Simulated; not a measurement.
# Ba2Sc8Al2, a composed functional: a self-consistent calculation at fixed positions

Program: an electronic-structure code (development build), plane waves with its own PAW datasets. The cell is a known structure type with other elements put in, at an estimated volume. It was generated, and needn't be a real material.

## Input

Lengths are in Å, energies in eV and positions fractional. Keys for the starting density, mixing and convergence are left out.

```yaml
crystal:
  lattice:
    - [0.0, 6.555232, 0.0]
    - [6.555232, 0.0, 0.0]
    - [3.277616, 3.277616, -7.625486]
  atoms:
    - { symbol: Ba, position: [0.375, 0.125, 0.75] }
    - { symbol: Ba, position: [0.625, 0.875, 0.25] }
    - { symbol: Sc, position: [0.8952, 0.7999, 0.9182] }
    - { symbol: Sc, position: [0.2999, 0.1866, 0.4182] }
    - { symbol: Sc, position: [0.6866, 0.2819, 0.9182] }
    - { symbol: Sc, position: [0.7819, 0.3952, 0.4182] }
    - { symbol: Sc, position: [0.1048, 0.2001, 0.0818] }
    - { symbol: Sc, position: [0.7001, 0.8134, 0.5818] }
    - { symbol: Sc, position: [0.3134, 0.7181, 0.0818] }
    - { symbol: Sc, position: [0.2181, 0.6048, 0.5818] }
    - { symbol: Al, position: [0.875, 0.625, 0.75] }
    - { symbol: Al, position: [0.125, 0.375, 0.25] }
kpoints:
  mp_grid: { grid: [3, 3, 3], shift: [0.0, 0.0, 0.0] }
magnetization:
  spin_polarized: false
scf:
  occupations: { method: fermi_dirac }
  lower_state_search: "off"
hamiltonian:
  pseudopotentials: { kind: paw }
  xc:
    exchange: { pbe: { weight: 1.0, kappa: 0.945, mu: 0.101 } }
    correlation: pbe
basis:
  ecutwfc: 420
```

## Result

- Free energy: -29489.5150 eV per cell, -2457.4596 eV per atom (its zero depends on the PAW datasets)
- Energy extrapolated to zero smearing: -29489.2341 eV per cell
- Valence electrons: 114
- k-points at the start of the run: 6
- Spin: not polarised

Electrons near each atom are the smooth valence density's integral over a sphere (radii in Å: Ba 1.40, Sc 1.40, Al 1.40). The spheres may overlap, only waves up to 11 Å⁻¹ are summed, and the values aren't ionic charges.

| Atom | Electrons |
|---|---|
| Ba 1 | 7.57 |
| Ba 2 | 7.57 |
| Sc 3 | 9.58 |
| Sc 4 | 9.58 |
| Sc 5 | 9.58 |
| Sc 6 | 9.58 |
| Sc 7 | 9.58 |
| Sc 8 | 9.58 |
| Sc 9 | 9.58 |
| Sc 10 | 9.58 |
| Al 11 | 2.99 |
| Al 12 | 2.99 |

Long-wave Fourier components of the smooth valence density, as its integral over the cell times exp(-iG·r), in electrons:

| h k l | d, Å | Re | Im |
|---|---|---|---|
| 0 1 0 | 6.022 | 1.93 | 0.00 |
| 1 0 0 | 6.022 | -1.93 | 0.00 |
| 0 1 1 | 6.022 | 1.93 | 0.00 |
| 1 0 1 | 6.022 | 1.93 | 0.00 |
| 0 1 2 | 4.017 | 13.0 | 0.00 |
| 0 1 -1 | 4.017 | 13.0 | 0.00 |
| 1 0 2 | 4.017 | -13.0 | 0.00 |
| 1 0 -1 | 4.017 | 13.0 | 0.00 |
| 1 1 0 | 3.961 | -11.5 | 0.00 |
| 1 1 2 | 3.961 | 11.5 | 0.00 |
| 1 -1 1 | 3.961 | 11.5 | 0.00 |
| 1 -1 -1 | 3.961 | -11.5 | 0.00 |
| 0 0 2 | 3.813 | 19.0 | 0.00 |
| 0 2 1 | 3.278 | -10.1 | 0.00 |

This state isn't known to be the ground state.
